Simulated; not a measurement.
# ScCo3B2, r2SCAN: a self-consistent calculation at fixed positions

Program: an electronic-structure code (development build), plane waves with its own PAW datasets. The cell matches entry 1510621 of the Crystallography Open Database, at 1.030 times its volume per atom.

## Input

Lengths are in Å, energies in eV and positions fractional. Keys for the starting density, mixing and convergence are left out.

```yaml
crystal:
  lattice:
    - [4.936771, 0.0, 0.0]
    - [-2.468386, 4.275371, 0.0]
    - [0.0, 0.0, 3.006089]
  atoms:
    - { symbol: Sc, position: [0.0, 0.0, 0.0] }
    - { symbol: Co, position: [0.5, 0.0, 0.5] }
    - { symbol: Co, position: [0.5, 0.5, 0.5] }
    - { symbol: Co, position: [0.0, 0.5, 0.5] }
    - { symbol: B, position: [0.3333, 0.6667, 0.0] }
    - { symbol: B, position: [0.6666, 0.3333, 0.0] }
kpoints:
  mp_grid: { grid: [4, 4, 6], shift: [0.0, 0.0, 0.5] }
magnetization:
  spin_polarized: false
scf:
  occupations: { method: fermi_dirac }
  lower_state_search: "off"
hamiltonian:
  pseudopotentials: { kind: paw }
  xc: r2scan
basis:
  ecutwfc: 500
```

## Result

- Free energy: -17850.9976 eV per cell, -2975.1663 eV per atom (its zero depends on the PAW datasets)
- Energy extrapolated to zero smearing: -17850.9421 eV per cell
- Valence electrons: 68
- k-points at the start of the run: 21
- Spin: not polarised

Electrons near each atom are the smooth valence density's integral over a sphere (radii in Å: Sc 1.40, Co 1.39, B 1.15). The spheres may overlap, only waves up to 11 Å⁻¹ are summed, and the values aren't ionic charges.

| Atom | Electrons |
|---|---|
| Sc 1 | 9.44 |
| Co 2 | 17.45 |
| Co 3 | 17.45 |
| Co 4 | 17.45 |
| B 5 | 3.08 |
| B 6 | 3.08 |

Long-wave Fourier components of the smooth valence density, as its integral over the cell times exp(-iG·r), in electrons:

| h k l | d, Å | Re | Im |
|---|---|---|---|
| 0 1 0 | 4.275 | -8.51 | 0.00 |
| 1 -1 0 | 4.275 | -8.51 | 0.00 |
| 1 0 0 | 4.275 | -8.51 | 0.00 |
| 0 0 1 | 3.006 | -28.9 | 0.00 |
| 1 -2 0 | 2.468 | -4.27 | 0.00 |
| 1 1 0 | 2.468 | -4.27 | 0.00 |
| 2 -1 0 | 2.468 | -4.27 | 0.00 |
| 0 1 1 | 2.459 | 15.5 | 0.00 |
| 0 1 -1 | 2.459 | 15.5 | 0.00 |
| 1 0 1 | 2.459 | 15.5 | 0.00 |
| 1 0 -1 | 2.459 | 15.5 | 0.00 |
| 1 -1 1 | 2.459 | 15.5 | 0.00 |
| 1 -1 -1 | 2.459 | 15.5 | 0.00 |
| 0 2 0 | 2.138 | 34.0 | 0.00 |

This state isn't known to be the ground state.
